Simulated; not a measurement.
# Cl16Li12Co2, a composed functional: a self-consistent calculation at fixed positions

Program: an electronic-structure code (development build), plane waves with its own PAW datasets. The cell is strained, with displaced atoms. It was generated, and needn't be a real material.

## Input

Lengths are in Å, energies in eV and positions fractional. Keys for the starting density, mixing and convergence are left out.

```yaml
crystal:
  lattice:
    - [-5.093401, 10.234549, 5.084824]
    - [5.155973, 0.019581, 5.108233]
    - [5.150824, 5.13362, 0.024731]
  atoms:
    - { symbol: Cl, position: [0.376941, 0.626307, 0.240463] }
    - { symbol: Cl, position: [0.878314, 0.114787, 0.240421] }
    - { symbol: Cl, position: [0.120206, 0.883317, 0.230228] }
    - { symbol: Cl, position: [0.614486, 0.367789, 0.250854] }
    - { symbol: Cl, position: [0.124195, 0.872536, 0.753722] }
    - { symbol: Cl, position: [0.615231, 0.371858, 0.76599] }
    - { symbol: Cl, position: [0.377063, 0.617552, 0.763173] }
    - { symbol: Cl, position: [0.877198, 0.118439, 0.76475] }
    - { symbol: Cl, position: [0.122775, 0.364346, 0.760377] }
    - { symbol: Cl, position: [0.61693, 0.86712, 0.758763] }
    - { symbol: Cl, position: [0.375412, 0.136175, 0.246985] }
    - { symbol: Cl, position: [0.883309, 0.630601, 0.244426] }
    - { symbol: Cl, position: [0.121624, 0.375539, 0.247321] }
    - { symbol: Cl, position: [0.625452, 0.874981, 0.248364] }
    - { symbol: Cl, position: [0.374109, 0.12723, 0.752166] }
    - { symbol: Cl, position: [0.87664, 0.623432, 0.748751] }
    - { symbol: Li, position: [0.243032, 0.241242, 0.003375] }
    - { symbol: Li, position: [0.750526, 0.755459, 0.998377] }
    - { symbol: Li, position: [0.248691, 0.245863, 0.502523] }
    - { symbol: Li, position: [0.749951, 0.747269, 0.504018] }
    - { symbol: Li, position: [0.002859, 0.502133, 0.505155] }
    - { symbol: Li, position: [0.504132, 0.99742, 0.496277] }
    - { symbol: Li, position: [0.000467, 0.506109, 0.001144] }
    - { symbol: Li, position: [0.498392, 0.989483, 0.012886] }
    - { symbol: Li, position: [0.24819, 0.739944, 0.004931] }
    - { symbol: Li, position: [0.749967, 0.243983, 0.000919] }
    - { symbol: Li, position: [0.000976, 0.006082, 0.50408] }
    - { symbol: Li, position: [0.492291, 0.497303, 0.509212] }
    - { symbol: Co, position: [0.002829, 0.999797, 0.993785] }
    - { symbol: Co, position: [0.500812, 0.498051, 0.003231] }
kpoints:
  mp_grid: { grid: [2, 3, 3], shift: [0.5, 0.5, 0.5] }
magnetization:
  spin_polarized: false
scf:
  occupations: { method: fermi_dirac }
  lower_state_search: "off"
hamiltonian:
  pseudopotentials: { kind: paw }
  xc: { exchange: pbe, correlation: none }
basis:
  ecutwfc: 420
```

## Result

- Free energy: -29641.1091 eV per cell, -988.0370 eV per atom (its zero depends on the PAW datasets)
- Energy extrapolated to zero smearing: -29640.9136 eV per cell
- Valence electrons: 182
- k-points at the start of the run: 9
- Spin: not polarised

Electrons near each atom are the smooth valence density's integral over a sphere (radii in Å: Cl 1.28, Li 1.40, Co 1.39). The spheres may overlap, only waves up to 11 Å⁻¹ are summed, and the values aren't ionic charges.

| Atom | Electrons |
|---|---|
| Cl 1 | 6.25 |
| Cl 2 | 6.24 |
| Cl 3 | 6.26 |
| Cl 4 | 6.25 |
| Cl 5 | 6.25 |
| Cl 6 | 6.25 |
| Cl 7 | 6.25 |
| Cl 8 | 6.25 |
| Cl 9 | 6.25 |
| Cl 10 | 6.25 |
| Cl 11 | 6.24 |
| Cl 12 | 6.24 |
| Cl 13 | 6.28 |
| Cl 14 | 6.28 |
| Cl 15 | 6.27 |
| Cl 16 | 6.27 |
| Li 17 | 2.70 |
| Li 18 | 2.61 |
| Li 19 | 2.64 |
| Li 20 | 2.62 |
| Li 21 | 2.66 |
| Li 22 | 2.69 |
| Li 23 | 2.69 |
| Li 24 | 2.69 |
| Li 25 | 2.68 |
| Li 26 | 2.67 |
| Li 27 | 2.63 |
| Li 28 | 2.66 |
| Co 29 | 16.23 |
| Co 30 | 16.22 |

Long-wave Fourier components of the smooth valence density, as its integral over the cell times exp(-iG·r), in electrons:

| h k l | d, Å | Re | Im |
|---|---|---|---|
| 1 0 0 | 11.777 | 0.04 | -1.27 |
| 0 1 1 | 6.211 | 0.29 | 0.22 |
| 1 0 1 | 6.174 | 0.54 | 0.27 |
| 0 1 0 | 6.152 | 0.70 | -0.44 |
| 1 1 1 | 5.936 | 34.4 | 0.45 |
| 1 -1 0 | 5.906 | 33.2 | -0.10 |
| 0 0 1 | 5.898 | 35.2 | 0.26 |
| 2 0 0 | 5.888 | 35.1 | -0.82 |
| 1 -1 -1 | 5.138 | 20.7 | -0.33 |
| 2 0 1 | 5.120 | 20.9 | -1.18 |
| 1 1 0 | 5.090 | 20.6 | 1.31 |
| 2 1 1 | 4.701 | -0.18 | 1.51 |
| 2 -1 0 | 4.697 | -0.54 | -0.88 |
| 1 0 -1 | 4.679 | 0.30 | -1.04 |

This state isn't known to be the ground state.
